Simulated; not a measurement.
# Fe4As4S4, a composed functional: a self-consistent calculation at fixed positions

Program: an electronic-structure code (development build), plane waves with its own PAW datasets. The cell matches entry 9000109 of the Crystallography Open Database, at 0.988 times its volume per atom.

## Input

Lengths are in Å, energies in eV and positions fractional. Keys for the starting density, mixing and convergence are left out.

```yaml
crystal:
  lattice:
    - [5.72151369, 0.0, 0.0]
    - [0.0, 5.6527838, 0.0]
    - [-2.18470382, 0.0, 5.33214396]
  atoms:
    - { symbol: Fe, position: [0.272, 0.0, 0.289] }
    - { symbol: Fe, position: [0.728, 0.0, 0.711] }
    - { symbol: Fe, position: [0.275, 0.502, 0.787] }
    - { symbol: Fe, position: [0.725, 0.498, 0.213] }
    - { symbol: As, position: [0.154, 0.371, 0.363] }
    - { symbol: As, position: [0.846, 0.629, 0.637] }
    - { symbol: As, position: [0.155, 0.129, 0.863] }
    - { symbol: As, position: [0.845, 0.871, 0.137] }
    - { symbol: S, position: [0.346, 0.63, 0.175] }
    - { symbol: S, position: [0.654, 0.37, 0.825] }
    - { symbol: S, position: [0.343, 0.869, 0.675] }
    - { symbol: S, position: [0.657, 0.131, 0.325] }
kpoints:
  mp_grid: { grid: [4, 3, 4], shift: [0.0, 0.5, 0.5] }
magnetization:
  spin_polarized: false
scf:
  occupations: { method: fermi_dirac }
  lower_state_search: "off"
hamiltonian:
  pseudopotentials: { kind: paw }
  xc: { exchange: slater, correlation: none }
basis:
  ecutwfc: 420
```

## Result

- Free energy: -39556.2346 eV per cell, -3296.3529 eV per atom (its zero depends on the PAW datasets)
- Energy extrapolated to zero smearing: -39556.2056 eV per cell
- Valence electrons: 148
- k-points at the start of the run: 24
- Spin: not polarised

Electrons near each atom are the smooth valence density's integral over a sphere (radii in Å: Fe 1.40, As 1.40, S 1.32). The spheres may overlap, only waves up to 11 Å⁻¹ are summed, and the values aren't ionic charges.

| Atom | Electrons |
|---|---|
| Fe 1 | 16.44 |
| Fe 2 | 16.44 |
| Fe 3 | 16.48 |
| Fe 4 | 16.48 |
| As 5 | 14.31 |
| As 6 | 14.31 |
| As 7 | 14.30 |
| As 8 | 14.30 |
| S 9 | 5.54 |
| S 10 | 5.54 |
| S 11 | 5.55 |
| S 12 | 5.55 |

Long-wave Fourier components of the smooth valence density, as its integral over the cell times exp(-iG·r), in electrons:

| h k l | d, Å | Re | Im |
|---|---|---|---|
| 0 1 0 | 5.653 | -0.04 | 0.00 |
| 0 0 1 | 5.332 | -0.35 | 0.00 |
| 1 0 0 | 5.294 | 10.7 | 0.00 |
| 1 0 -1 | 4.768 | -0.37 | 0.00 |
| 0 1 1 | 3.879 | 3.75 | 0.00 |
| 0 1 -1 | 3.879 | 4.44 | 0.00 |
| 1 1 0 | 3.864 | -18.2 | 0.00 |
| 1 -1 0 | 3.864 | 19.2 | 0.00 |
| 1 1 -1 | 3.645 | 38.1 | 0.00 |
| 1 -1 -1 | 3.645 | 37.9 | 0.00 |
| 1 0 1 | 3.199 | -0.06 | 0.00 |
| 1 0 -2 | 2.856 | -40.0 | 0.00 |
| 2 0 -1 | 2.838 | 1.06 | 0.00 |
| 0 2 0 | 2.826 | 41.5 | 0.00 |

This state isn't known to be the ground state.
